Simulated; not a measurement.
# KCdO6N3, a composed functional: a self-consistent calculation at fixed positions

Program: an electronic-structure code (development build), plane waves with its own PAW datasets. The cell is disordered. It was generated, and needn't be a real material.

## Input

Lengths are in Å, energies in eV and positions fractional. Keys for the starting density, mixing and convergence are left out.

```yaml
crystal:
  lattice:
    - [5.370212, -0.832536, -0.852505]
    - [0.686431, 6.066368, 0.584155]
    - [-0.374402, 0.012323, 5.032086]
  atoms:
    - { symbol: K, position: [0.901253, 0.289662, 0.117475] }
    - { symbol: Cd, position: [0.385873, 0.667262, 0.017677] }
    - { symbol: O, position: [0.304672, 0.079589, 0.917973] }
    - { symbol: O, position: [0.399217, 0.942984, 0.602781] }
    - { symbol: O, position: [0.893781, 0.06723, 0.637693] }
    - { symbol: "N", position: [0.766209, 0.556163, 0.574284] }
    - { symbol: "N", position: [0.073334, 0.822708, 0.28814] }
    - { symbol: "N", position: [0.70568, 0.864379, 0.371752] }
    - { symbol: O, position: [0.454093, 0.375479, 0.681637] }
    - { symbol: O, position: [0.890521, 0.809906, 0.891899] }
    - { symbol: O, position: [0.160312, 0.558087, 0.554046] }
kpoints:
  mp_grid: { grid: [4, 3, 4], shift: [0.5, 0.5, 0.0] }
magnetization:
  spin_polarized: false
scf:
  occupations: { method: gaussian, width: 0.0306 }
  lower_state_search: "off"
hamiltonian:
  pseudopotentials: { kind: paw }
  xc: { exchange: { b88: 0.81, pbe: 0.19 }, correlation: lyp }
total_charge: -1
basis:
  ecutwfc: 420
```

## Result

- Free energy: -14343.5246 eV per cell, -1303.9568 eV per atom (its zero depends on the PAW datasets)
- Energy extrapolated to zero smearing: -14343.5219 eV per cell
- Valence electrons: 81
- k-points at the start of the run: 24
- Spin: not polarised

Electrons near each atom are the smooth valence density's integral over a sphere (radii in Å: K 1.40, Cd 1.40, O 0.95, N 1.02). The spheres may overlap, only waves up to 11 Å⁻¹ are summed, and the values aren't ionic charges.

| Atom | Electrons |
|---|---|
| K 1 | 7.83 |
| Cd 2 | 18.42 |
| O 3 | 5.24 |
| O 4 | 5.22 |
| O 5 | 5.24 |
| N 6 | 4.17 |
| N 7 | 4.18 |
| N 8 | 4.20 |
| O 9 | 5.24 |
| O 10 | 5.26 |
| O 11 | 5.29 |

Long-wave Fourier components of the smooth valence density, as its integral over the cell times exp(-iG·r), in electrons:

| h k l | d, Å | Re | Im |
|---|---|---|---|
| 0 1 0 | 6.105 | -1.74 | 17.3 |
| 1 0 0 | 5.353 | -4.16 | -8.32 |
| 0 0 1 | 4.899 | 7.79 | 8.30 |
| 1 0 -1 | 4.099 | -9.84 | -3.93 |
| 1 -1 0 | 4.099 | -1.80 | 11.3 |
| 0 1 1 | 3.977 | 0.52 | 7.86 |
| 1 1 0 | 3.955 | 13.0 | -2.66 |
| 0 1 -1 | 3.682 | -6.72 | 4.71 |
| 1 -1 -1 | 3.561 | -7.11 | 2.98 |
| 1 0 1 | 3.268 | -3.53 | -13.8 |
| 1 1 -1 | 3.265 | 16.9 | -7.03 |
| 0 2 0 | 3.052 | -2.63 | -5.33 |
| 1 1 1 | 2.919 | 7.52 | -11.7 |
| 1 -1 1 | 2.845 | 5.81 | 14.1 |

This state isn't known to be the ground state.
